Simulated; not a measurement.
# Co2Cl4, PBE: a self-consistent calculation at fixed positions

Program: an electronic-structure code (development build), plane waves with its own PAW datasets. The cell is a known structure type with other elements put in, at an estimated volume. It was generated, and needn't be a real material.

## Input

Lengths are in Å, energies in eV and positions fractional. Keys for the starting density, mixing and convergence are left out.

```yaml
crystal:
  lattice:
    - [5.8709706, 0.0, 0.0]
    - [0.0, 5.8709706, 0.0]
    - [0.0, 0.0, 3.85929237]
  atoms:
    - { symbol: Co, position: [0.0, 0.0, 0.0], spin: 3.0 }
    - { symbol: Co, position: [0.5, 0.5, 0.5], spin: -3.0 }
    - { symbol: Cl, position: [0.304, 0.304, 0.0] }
    - { symbol: Cl, position: [0.696, 0.696, 0.0] }
    - { symbol: Cl, position: [0.804, 0.196, 0.5] }
    - { symbol: Cl, position: [0.196, 0.804, 0.5] }
kpoints:
  mp_grid: { grid: [3, 3, 5], shift: [0.5, 0.5, 0.0] }
magnetization:
  spin_polarized: true
scf:
  occupations: { method: fermi_dirac, width: 0.0358 }
hamiltonian:
  pseudopotentials: { kind: paw }
  xc: pbe
basis:
  ecutwfc: 420
```

## Result

- Free energy: -14573.2293 eV per cell, -2428.8715 eV per atom (its zero depends on the PAW datasets)
- Energy extrapolated to zero smearing: -14573.2292 eV per cell
- Valence electrons: 62
- k-points at the start of the run: 12
- Spin: collinear
- Total spin moment of the cell: about 0.0 μB

Electrons near each atom are the smooth valence density's integral over a sphere (radii in Å: Co 1.39, Cl 1.28). The spheres may overlap, only waves up to 11 Å⁻¹ are summed, and the values aren't ionic charges. The spin moments are the program's own, from other spheres that don't overlap.

| Atom | Electrons | Spin moment, μB |
|---|---|---|
| Co 1 | 15.91 | 2.48 |
| Co 2 | 15.91 | -2.48 |
| Cl 3 | 6.20 | -0.04 |
| Cl 4 | 6.20 | -0.04 |
| Cl 5 | 6.20 | 0.04 |
| Cl 6 | 6.20 | 0.04 |

Long-wave Fourier components of the smooth valence density, as its integral over the cell times exp(-iG·r), in electrons:

| h k l | d, Å | Re | Im |
|---|---|---|---|
| 1 1 0 | 4.151 | 30.2 | 0.00 |
| 1 -1 0 | 4.151 | 30.2 | 0.00 |
| 0 1 1 | 3.225 | 20.5 | 0.00 |
| 0 1 -1 | 3.225 | 20.5 | 0.00 |
| 1 0 1 | 3.225 | 20.5 | 0.00 |
| 1 0 -1 | 3.225 | 20.5 | 0.00 |
| 0 2 0 | 2.936 | 14.2 | 0.00 |
| 2 0 0 | 2.936 | 14.2 | 0.00 |
| 1 1 1 | 2.827 | -11.3 | 0.00 |
| 1 1 -1 | 2.827 | -11.3 | 0.00 |
| 1 -1 1 | 2.827 | 11.3 | 0.00 |
| 1 -1 -1 | 2.827 | 11.3 | 0.00 |
| 1 2 0 | 2.626 | 6.68 | 0.00 |
| 1 -2 0 | 2.626 | -6.68 | 0.00 |

This state isn't known to be the ground state.
